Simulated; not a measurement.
# V4Co4Si4Sn4Hf4, PBE: a self-consistent calculation at fixed positions

Program: an electronic-structure code (development build), plane waves with its own PAW datasets. The cell is a stack of two films. It was generated, and needn't be a real material.

## Input

Lengths are in Å, energies in eV and positions fractional. Keys for the starting density, mixing and convergence are left out.

```yaml
crystal:
  lattice:
    - [6.213672, 0.018685, -0.010798]
    - [0.01733, 5.543198, 0.035652]
    - [-0.017142, 0.061021, 9.544957]
  atoms:
    - { symbol: V, position: [0.331985, 0.845257, 0.315461] }
    - { symbol: V, position: [0.85171, 0.293749, 0.097326] }
    - { symbol: V, position: [0.208516, 0.341244, 0.307118] }
    - { symbol: V, position: [0.685499, 0.79793, 0.095535] }
    - { symbol: Co, position: [0.957718, 0.986771, 0.300447] }
    - { symbol: Co, position: [0.459703, 0.179852, 0.118992] }
    - { symbol: Co, position: [0.581085, 0.479435, 0.297209] }
    - { symbol: Co, position: [0.065234, 0.67082, 0.104656] }
    - { symbol: Si, position: [0.627748, 0.083192, 0.308307] }
    - { symbol: Si, position: [0.148265, 0.04418, 0.093546] }
    - { symbol: Si, position: [0.887991, 0.583345, 0.316299] }
    - { symbol: Si, position: [0.398171, 0.570619, 0.103204] }
    - { symbol: Sn, position: [0.516486, 0.594604, 0.646767] }
    - { symbol: Sn, position: [0.313503, 0.930583, 0.877003] }
    - { symbol: Sn, position: [0.001544, 0.434474, 0.793108] }
    - { symbol: Sn, position: [0.797202, 0.094967, 0.556247] }
    - { symbol: Hf, position: [0.78785, 0.90784, 0.797835] }
    - { symbol: Hf, position: [0.996637, 0.616505, 0.536657] }
    - { symbol: Hf, position: [0.329801, 0.094024, 0.629721] }
    - { symbol: Hf, position: [0.48741, 0.421907, 0.890938] }
kpoints:
  mp_grid: { grid: [3, 3, 2], shift: [0.0, 0.0, 0.0] }
magnetization:
  spin_polarized: false
scf:
  occupations: { method: fermi_dirac }
  lower_state_search: "off"
hamiltonian:
  pseudopotentials: { kind: paw }
  xc: pbe
basis:
  ecutwfc: 420
```

## Result

- Free energy: -121673.2778 eV per cell, -6083.6639 eV per atom (its zero depends on the PAW datasets)
- Energy extrapolated to zero smearing: -121672.9249 eV per cell
- Valence electrons: 296
- k-points at the start of the run: 10
- Spin: not polarised

Electrons near each atom are the smooth valence density's integral over a sphere (radii in Å: V 1.40, Co 1.39, Si 1.40, Sn 1.40, Hf 1.40). The spheres may overlap, only waves up to 11 Å⁻¹ are summed, and the values aren't ionic charges.

| Atom | Electrons |
|---|---|
| V 1 | 12.35 |
| V 2 | 12.33 |
| V 3 | 12.32 |
| V 4 | 12.44 |
| Co 5 | 17.32 |
| Co 6 | 17.67 |
| Co 7 | 17.44 |
| Co 8 | 17.29 |
| Si 9 | 4.31 |
| Si 10 | 4.36 |
| Si 11 | 4.54 |
| Si 12 | 4.64 |
| Sn 13 | 12.52 |
| Sn 14 | 12.65 |
| Sn 15 | 12.43 |
| Sn 16 | 12.55 |
| Hf 17 | 24.09 |
| Hf 18 | 24.28 |
| Hf 19 | 24.00 |
| Hf 20 | 24.40 |

Long-wave Fourier components of the smooth valence density, as its integral over the cell times exp(-iG·r), in electrons:

| h k l | d, Å | Re | Im |
|---|---|---|---|
| 0 0 1 | 9.544 | 7.32 | -0.40 |
| 1 0 0 | 6.214 | -6.94 | 2.63 |
| 0 1 0 | 5.543 | 0.70 | 3.64 |
| 1 0 -1 | 5.216 | -19.7 | 17.5 |
| 1 0 1 | 5.199 | -29.5 | -3.05 |
| 0 1 1 | 4.820 | -9.05 | 2.05 |
| 0 0 2 | 4.772 | -28.5 | -17.4 |
| 0 1 -1 | 4.767 | -2.66 | -13.3 |
| 1 1 0 | 4.149 | -9.12 | 30.3 |
| 1 -1 0 | 4.124 | 16.4 | -29.9 |
| 1 1 1 | 3.815 | 8.15 | -12.5 |
| 1 -1 -1 | 3.802 | 12.2 | -3.95 |
| 1 1 -1 | 3.795 | 11.7 | 32.6 |
| 1 0 -2 | 3.791 | 12.2 | 5.65 |

This state isn't known to be the ground state.
